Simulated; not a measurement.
# CdAu2Ga4, PBE: a self-consistent calculation at fixed positions

Program: an electronic-structure code (development build), plane waves with its own PAW datasets. The cell is a known structure type with other elements put in, at an estimated volume. It was generated, and needn't be a real material.

## Input

Lengths are in Å, energies in eV and positions fractional. Keys for the starting density, mixing and convergence are left out.

```yaml
crystal:
  lattice:
    - [0.0, 5.364091, 0.0]
    - [5.364091, 0.0, 0.0]
    - [2.682045, 2.682045, -5.198581]
  atoms:
    - { symbol: Cd, position: [0.0, 0.0, 0.0] }
    - { symbol: Au, position: [0.75, 0.25, 0.5] }
    - { symbol: Au, position: [0.5, 0.5, 0.0] }
    - { symbol: Ga, position: [0.395, 0.405, 0.73] }
    - { symbol: Ga, position: [0.595, 0.125, 0.27] }
    - { symbol: Ga, position: [0.875, 0.865, 0.73] }
    - { symbol: Ga, position: [0.135, 0.605, 0.27] }
kpoints:
  mp_grid: { grid: [4, 4, 4], shift: [0.0, 0.0, 0.0] }
magnetization:
  spin_polarized: false
scf:
  occupations: { method: fermi_dirac }
  lower_state_search: "off"
hamiltonian:
  pseudopotentials: { kind: paw }
  xc: pbe
basis:
  ecutwfc: 420
```

## Result

- Free energy: -49680.3629 eV per cell, -7097.1947 eV per atom (its zero depends on the PAW datasets)
- Energy extrapolated to zero smearing: -49680.2918 eV per cell
- Valence electrons: 110
- k-points at the start of the run: 14
- Spin: not polarised

Electrons near each atom are the smooth valence density's integral over a sphere (radii in Å: Cd 1.40, Au 1.40, Ga 1.40). The spheres may overlap, only waves up to 11 Å⁻¹ are summed, and the values aren't ionic charges.

| Atom | Electrons |
|---|---|
| Cd 1 | 19.02 |
| Au 2 | 18.33 |
| Au 3 | 18.30 |
| Ga 4 | 12.46 |
| Ga 5 | 12.46 |
| Ga 6 | 12.46 |
| Ga 7 | 12.46 |

Long-wave Fourier components of the smooth valence density, as its integral over the cell times exp(-iG·r), in electrons:

| h k l | d, Å | Re | Im |
|---|---|---|---|
| 0 0 1 | 5.199 | 11.6 | 0.00 |
| 0 1 1 | 4.767 | -1.42 | 14.4 |
| 1 0 1 | 4.767 | -1.42 | -14.4 |
| 0 1 0 | 4.767 | -1.42 | -14.4 |
| 1 0 0 | 4.767 | -1.42 | 14.4 |
| 1 1 1 | 3.793 | 15.7 | 0.00 |
| 1 -1 0 | 3.793 | 15.7 | 0.00 |
| 1 1 2 | 3.064 | 37.3 | -35.9 |
| 1 1 0 | 3.064 | 37.3 | 35.9 |
| 1 -1 1 | 3.064 | 37.3 | 35.9 |
| 1 -1 -1 | 3.064 | 37.3 | -35.9 |
| 0 1 2 | 2.911 | 4.53 | -12.0 |
| 0 1 -1 | 2.911 | 4.53 | 12.0 |
| 1 0 2 | 2.911 | 4.53 | 12.0 |

This state isn't known to be the ground state.
